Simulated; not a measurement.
# Br2N2Hf2, HSE06: a self-consistent calculation at fixed positions

Program: an electronic-structure code (development build), plane waves with its own PAW datasets. The cell matches entry 1532008 of the Crystallography Open Database, at 1.046 times its volume per atom.

## Input

Lengths are in Å, energies in eV and positions fractional. Keys for the starting density, mixing and convergence are left out.

```yaml
crystal:
  lattice:
    - [4.17854, 0.0, 0.0]
    - [0.0, 3.614567, 0.0]
    - [0.0, 0.0, 8.774274]
  atoms:
    - { symbol: Br, position: [0.25, 0.25, 0.3393] }
    - { symbol: Br, position: [0.75, 0.75, 0.6607] }
    - { symbol: "N", position: [0.25, 0.25, 0.959] }
    - { symbol: "N", position: [0.75, 0.75, 0.041] }
    - { symbol: Hf, position: [0.25, 0.75, 0.1] }
    - { symbol: Hf, position: [0.75, 0.25, 0.9] }
kpoints:
  mp_grid: { grid: [3, 3, 1], shift: [0, 0, 0] }
magnetization:
  spin_polarized: false
scf:
  occupations: { method: fermi_dirac }
hamiltonian:
  pseudopotentials: { kind: paw }
  xc: hse06
basis:
  ecutwfc: 420
```

## Result

The hybrid ran on the mesh above. Its free energy and density were then corrected to a 4×5×2 mesh, by adding the change that a PBE run showed between the two meshes.

- Free energy: -37791.5485 eV per cell, -6298.5914 eV per atom (its zero depends on the PAW datasets)
- Valence electrons: 76
- k-points at the start of the run: 4
- Spin: not polarised

Electrons near each atom are the smooth valence density's integral over a sphere (radii in Å: Br 1.40, N 1.02, Hf 1.40). The spheres may overlap, only waves up to 11 Å⁻¹ are summed, and the values aren't ionic charges.

| Atom | Electrons |
|---|---|
| Br 1 | 6.14 |
| Br 2 | 6.14 |
| N 3 | 5.05 |
| N 4 | 5.05 |
| Hf 5 | 24.06 |
| Hf 6 | 24.06 |

Long-wave Fourier components of the smooth valence density, as its integral over the cell times exp(-iG·r), in electrons:

| h k l | d, Å | Re | Im |
|---|---|---|---|
| 0 0 1 | 8.774 | 42.1 | 0.00 |
| 0 0 2 | 4.387 | 16.5 | 0.00 |
| 1 0 1 | 3.773 | -27.7 | 0.00 |
| 1 0 -1 | 3.773 | 27.7 | 0.00 |
| 0 1 1 | 3.342 | 17.7 | 0.00 |
| 0 1 -1 | 3.342 | -17.7 | 0.00 |
| 1 0 2 | 3.026 | -24.4 | 0.00 |
| 1 0 -2 | 3.026 | 24.4 | 0.00 |
| 0 0 3 | 2.925 | 0.05 | 0.00 |
| 0 1 2 | 2.790 | 39.1 | 0.00 |
| 0 1 -2 | 2.790 | -39.1 | 0.00 |
| 1 1 0 | 2.734 | 21.2 | 0.00 |
| 1 -1 0 | 2.734 | -21.2 | 0.00 |
| 1 1 1 | 2.610 | 21.5 | 0.00 |

This state isn't known to be the ground state.
